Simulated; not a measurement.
# CdGa3, a composed functional: a self-consistent calculation at fixed positions

Program: an electronic-structure code (development build), plane waves with its own PAW datasets. The cell is a known structure type with other elements put in, then strained and with its atoms displaced. It was generated, and needn't be a real material.

## Input

Lengths are in Å, energies in eV and positions fractional. Keys for the starting density, mixing and convergence are left out.

```yaml
crystal:
  lattice:
    - [-0.102316, 3.815548, -0.103666]
    - [3.91339, -0.102316, 0.082637]
    - [1.810796, 1.975466, -4.347088]
  atoms:
    - { symbol: Cd, position: [0.007483, 0.986135, 0.996374] }
    - { symbol: Ga, position: [0.753806, 0.248879, 0.506834] }
    - { symbol: Ga, position: [0.251949, 0.754615, 0.503545] }
    - { symbol: Ga, position: [0.515831, 0.50249, 0.982178] }
kpoints:
  mp_grid: { grid: [5, 5, 4], shift: [0.0, 0.0, 0.0] }
magnetization:
  spin_polarized: false
scf:
  occupations: { method: fermi_dirac, width: 0.0117 }
  lower_state_search: "off"
hamiltonian:
  pseudopotentials: { kind: paw }
  xc: { exchange: { rpw86: 0.18, pbe: 0.82 }, correlation: lda }
basis:
  ecutwfc: 420
```

## Result

- Free energy: -19784.1014 eV per cell, -4946.0254 eV per atom (its zero depends on the PAW datasets)
- Energy extrapolated to zero smearing: -19784.1008 eV per cell
- Valence electrons: 59
- k-points at the start of the run: 51
- Spin: not polarised

Electrons near each atom are the smooth valence density's integral over a sphere (radii in Å: Cd 1.40, Ga 1.40). The spheres may overlap, only waves up to 11 Å⁻¹ are summed, and the values aren't ionic charges.

| Atom | Electrons |
|---|---|
| Cd 1 | 19.00 |
| Ga 2 | 12.13 |
| Ga 3 | 12.14 |
| Ga 4 | 12.16 |

Long-wave Fourier components of the smooth valence density, as its integral over the cell times exp(-iG·r), in electrons:

| h k l | d, Å | Re | Im |
|---|---|---|---|
| 0 0 1 | 4.329 | 5.49 | 2.25 |
| 0 1 0 | 3.617 | 5.35 | 1.46 |
| 1 0 1 | 3.555 | 4.67 | -0.47 |
| 0 1 1 | 3.508 | 4.74 | 0.69 |
| 1 0 0 | 3.419 | 5.00 | 0.28 |
| 1 -1 0 | 2.799 | 3.92 | -2.33 |
| 1 1 1 | 2.659 | 3.85 | 1.80 |
| 1 -1 1 | 2.427 | 35.3 | -1.68 |
| 0 1 -1 | 2.368 | 2.86 | 1.71 |
| 1 0 2 | 2.361 | 3.72 | -1.03 |
| 1 -1 -1 | 2.281 | 33.4 | -2.78 |
| 0 1 2 | 2.277 | 3.08 | -0.16 |
| 1 1 2 | 2.275 | 33.4 | 0.31 |
| 1 1 0 | 2.257 | 33.3 | -0.88 |

This state isn't known to be the ground state.
